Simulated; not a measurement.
# CI3, PBE: a self-consistent calculation at fixed positions

Program: an electronic-structure code (development build), plane waves with its own PAW datasets. The system is an isolated atom, molecule or cluster in a periodic box.

## Input

Lengths are in Å, energies in eV and positions fractional. Keys for the starting density, mixing and convergence are left out.

```yaml
crystal:
  lattice:
    - [12.373048, 0.0, 0.0]
    - [0.0, 12.511306, 0.0]
    - [0.0, 0.0, 11.855092]
  atoms:
    - { symbol: C, position: [0.485528225, 0.501014387, 0.495474825] }
    - { symbol: I, position: [0.625762723, 0.502601467, 0.390587927] }
    - { symbol: I, position: [0.374237277, 0.370101741, 0.486985042] }
    - { symbol: I, position: [0.454700001, 0.629898259, 0.609412073] }
kpoints:
  mp_grid: { grid: [1, 1, 1], shift: [0.0, 0.0, 0.0] }
magnetization:
  spin_polarized: false
scf:
  occupations: { method: fermi_dirac }
  lower_state_search: "off"
hamiltonian:
  pseudopotentials: { kind: paw }
  xc: pbe
total_charge: 1
basis:
  ecutwfc: 420
```

## Result

- Free energy: -22781.1705 eV per cell, -5695.2926 eV per atom (its zero depends on the PAW datasets)
- Energy extrapolated to zero smearing: -22781.1697 eV per cell
- Valence electrons: 54
- k-points at the start of the run: 1
- Spin: not polarised

Electrons near each atom are the smooth valence density's integral over a sphere (radii in Å: C 1.06, I 1.40). The spheres may overlap, only waves up to 11 Å⁻¹ are summed, and the values aren't ionic charges.

| Atom | Electrons |
|---|---|
| C 1 | 3.50 |
| I 2 | 14.99 |
| I 3 | 14.98 |
| I 4 | 14.99 |

Long-wave Fourier components of the smooth valence density, as its integral over the cell times exp(-iG·r), in electrons:

| h k l | d, Å | Re | Im |
|---|---|---|---|
| 0 1 0 | 12.511 | -42.1 | 0.28 |
| 1 0 0 | 12.373 | -42.0 | -4.85 |
| 0 0 1 | 11.855 | -44.7 | -1.41 |
| 1 1 0 | 8.797 | 27.5 | -3.08 |
| 1 -1 0 | 8.797 | 37.5 | 2.99 |
| 0 1 1 | 8.605 | 26.7 | 6.23 |
| 0 1 -1 | 8.605 | 42.5 | -1.75 |
| 1 0 1 | 8.560 | 43.4 | 4.67 |
| 1 0 -1 | 8.560 | 25.8 | 7.54 |
| 1 1 1 | 7.065 | -22.0 | 0.47 |
| 1 1 -1 | 7.065 | -20.4 | -2.54 |
| 1 -1 1 | 7.065 | -47.2 | -6.01 |
| 1 -1 -1 | 7.065 | -17.0 | 1.55 |
| 0 2 0 | 6.256 | 16.4 | -0.51 |

This state isn't known to be the ground state.
